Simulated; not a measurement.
# Cu2SrSi2, PBE: a self-consistent calculation at fixed positions

Program: an electronic-structure code (development build), plane waves with its own PAW datasets. The cell is a known structure type with other elements put in, then strained and with its atoms displaced. It was generated, and needn't be a real material.

## Input

Lengths are in Å, energies in eV and positions fractional. Keys for the starting density, mixing and convergence are left out.

```yaml
crystal:
  lattice:
    - [0.006386, 4.023078, 0.010137]
    - [4.099743, 0.006386, -0.018666]
    - [2.077997, 2.001192, -5.464606]
  atoms:
    - { symbol: Cu, position: [0.766446, 0.325369, 0.469212] }
    - { symbol: Cu, position: [0.239373, 0.730497, 0.505992] }
    - { symbol: Sr, position: [0.05761, 0.972447, 0.983176] }
    - { symbol: Si, position: [0.427931, 0.342468, 0.199645] }
    - { symbol: Si, position: [0.68012, 0.716829, 0.713459] }
kpoints:
  mp_grid: { grid: [5, 5, 4], shift: [0.0, 0.5, 0.5] }
magnetization:
  spin_polarized: false
scf:
  occupations: { method: fermi_dirac }
  lower_state_search: "off"
hamiltonian:
  pseudopotentials: { kind: paw }
  xc: pbe
basis:
  ecutwfc: 420
```

## Result

- Free energy: -18067.0116 eV per cell, -3613.4023 eV per atom (its zero depends on the PAW datasets)
- Energy extrapolated to zero smearing: -18066.9719 eV per cell
- Valence electrons: 56
- k-points at the start of the run: 50
- Spin: not polarised

Electrons near each atom are the smooth valence density's integral over a sphere (radii in Å: Cu 1.40, Sr 1.40, Si 1.40). The spheres may overlap, only waves up to 11 Å⁻¹ are summed, and the values aren't ionic charges.

| Atom | Electrons |
|---|---|
| Cu 1 | 18.62 |
| Cu 2 | 18.69 |
| Sr 3 | 8.17 |
| Si 4 | 3.26 |
| Si 5 | 3.50 |

Long-wave Fourier components of the smooth valence density, as its integral over the cell times exp(-iG·r), in electrons:

| h k l | d, Å | Re | Im |
|---|---|---|---|
| 0 0 1 | 5.460 | -26.6 | -1.82 |
| 0 1 1 | 3.850 | 8.06 | 0.79 |
| 0 1 0 | 3.827 | -4.74 | 2.95 |
| 1 0 0 | 3.781 | 5.85 | -1.30 |
| 1 0 1 | 3.769 | 4.00 | -1.27 |
| 1 1 1 | 2.876 | -21.4 | 2.37 |
| 1 -1 0 | 2.867 | -22.1 | -6.87 |
| 0 1 2 | 2.734 | 2.37 | 1.73 |
| 0 0 2 | 2.730 | 29.3 | 4.17 |
| 0 1 -1 | 2.710 | 16.1 | -3.12 |
| 1 0 -1 | 2.706 | -1.09 | -1.91 |
| 1 0 2 | 2.692 | 0.89 | -0.99 |
| 1 -1 -1 | 2.549 | 29.9 | -0.24 |
| 1 1 2 | 2.547 | 30.6 | -0.88 |

This state isn't known to be the ground state.
